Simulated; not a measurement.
# Cd4Sn16Ca4, LDA: a self-consistent calculation at fixed positions

Program: an electronic-structure code (development build), plane waves with its own PAW datasets. The cell is a slab in vacuum. It was generated, and needn't be a real material.

## Input

Lengths are in Å, energies in eV and positions fractional. Keys for the starting density, mixing and convergence are left out.

```yaml
crystal:
  lattice:
    - [7.785081, 0.0, 0.0]
    - [0.017572, 4.730044, 0.0]
    - [0.0, 0.0, 24.702414]
  atoms:
    - { symbol: Cd, position: [0.798108, 0.144535, 0.261348] }
    - { symbol: Cd, position: [0.732251, 0.685183, 0.626031] }
    - { symbol: Cd, position: [0.272037, 0.545355, 0.309471] }
    - { symbol: Cd, position: [0.29372, 0.174482, 0.653051] }
    - { symbol: Sn, position: [0.749606, 0.088205, 0.158884] }
    - { symbol: Sn, position: [0.741932, 0.651708, 0.517562] }
    - { symbol: Sn, position: [0.247446, 0.089367, 0.064904] }
    - { symbol: Sn, position: [0.284048, 0.684555, 0.421512] }
    - { symbol: Sn, position: [0.989315, 0.647134, 0.107866] }
    - { symbol: Sn, position: [0.990843, 0.077837, 0.470964] }
    - { symbol: Sn, position: [0.55177, 0.719313, 0.102662] }
    - { symbol: Sn, position: [0.448042, 0.183233, 0.454445] }
    - { symbol: Ca, position: [0.75264, 0.186094, 0.017931] }
    - { symbol: Ca, position: [0.762048, 0.634118, 0.374896] }
    - { symbol: Ca, position: [0.231392, 0.117035, 0.181787] }
    - { symbol: Ca, position: [0.296954, 0.640809, 0.547136] }
    - { symbol: Sn, position: [0.970187, 0.583403, 0.246901] }
    - { symbol: Sn, position: [0.980315, 0.177051, 0.594985] }
    - { symbol: Sn, position: [0.437956, 0.162127, 0.34166] }
    - { symbol: Sn, position: [0.537607, 0.624656, 0.688676] }
    - { symbol: Sn, position: [0.044759, 0.230323, 0.330334] }
    - { symbol: Sn, position: [0.096776, 0.586323, 0.679572] }
    - { symbol: Sn, position: [0.561091, 0.685908, 0.243751] }
    - { symbol: Sn, position: [0.560813, 0.132772, 0.591148] }
kpoints:
  mp_grid: { grid: [3, 4, 1], shift: [0.5, 0.5, 0.0] }
magnetization:
  spin_polarized: false
scf:
  occupations: { method: fermi_dirac }
  lower_state_search: "off"
hamiltonian:
  pseudopotentials: { kind: paw }
  xc: lda
basis:
  ecutwfc: 420
```

## Result

- Free energy: -133627.5208 eV per cell, -5567.8134 eV per atom (its zero depends on the PAW datasets)
- Energy extrapolated to zero smearing: -133627.2776 eV per cell
- Valence electrons: 344
- k-points at the start of the run: 6
- Spin: not polarised

Electrons near each atom are the smooth valence density's integral over a sphere (radii in Å: Cd 1.40, Sn 1.40, Ca 1.40). The spheres may overlap, only waves up to 11 Å⁻¹ are summed, and the values aren't ionic charges.

| Atom | Electrons |
|---|---|
| Cd 1 | 19.12 |
| Cd 2 | 19.30 |
| Cd 3 | 19.26 |
| Cd 4 | 18.98 |
| Sn 5 | 12.35 |
| Sn 6 | 12.24 |
| Sn 7 | 12.17 |
| Sn 8 | 12.34 |
| Sn 9 | 12.16 |
| Sn 10 | 12.15 |
| Sn 11 | 12.22 |
| Sn 12 | 12.33 |
| Ca 13 | 8.28 |
| Ca 14 | 8.36 |
| Ca 15 | 8.40 |
| Ca 16 | 8.42 |
| Sn 17 | 12.46 |
| Sn 18 | 12.24 |
| Sn 19 | 12.47 |
| Sn 20 | 12.50 |
| Sn 21 | 12.57 |
| Sn 22 | 12.23 |
| Sn 23 | 12.24 |
| Sn 24 | 12.38 |

Long-wave Fourier components of the smooth valence density, as its integral over the cell times exp(-iG·r), in electrons:

| h k l | d, Å | Re | Im |
|---|---|---|---|
| 0 0 1 | 24.702 | -95.0 | -78.5 |
| 0 0 2 | 12.351 | -22.1 | -77.2 |
| 0 0 3 | 8.234 | 53.9 | 23.0 |
| 1 0 0 | 7.785 | -6.69 | 2.68 |
| 1 0 1 | 7.425 | 14.4 | -0.95 |
| 1 0 -1 | 7.425 | 5.29 | 23.5 |
| 1 0 2 | 6.586 | 19.5 | 2.49 |
| 1 0 -2 | 6.586 | -30.8 | -0.95 |
| 0 0 4 | 6.176 | -29.7 | -14.2 |
| 1 0 3 | 5.657 | -44.1 | -17.4 |
| 1 0 -3 | 5.657 | 28.0 | -36.7 |
| 0 0 5 | 4.941 | -31.6 | -51.8 |
| 1 0 4 | 4.838 | 14.7 | 11.3 |
| 1 0 -4 | 4.838 | 7.91 | 25.0 |

This state isn't known to be the ground state.
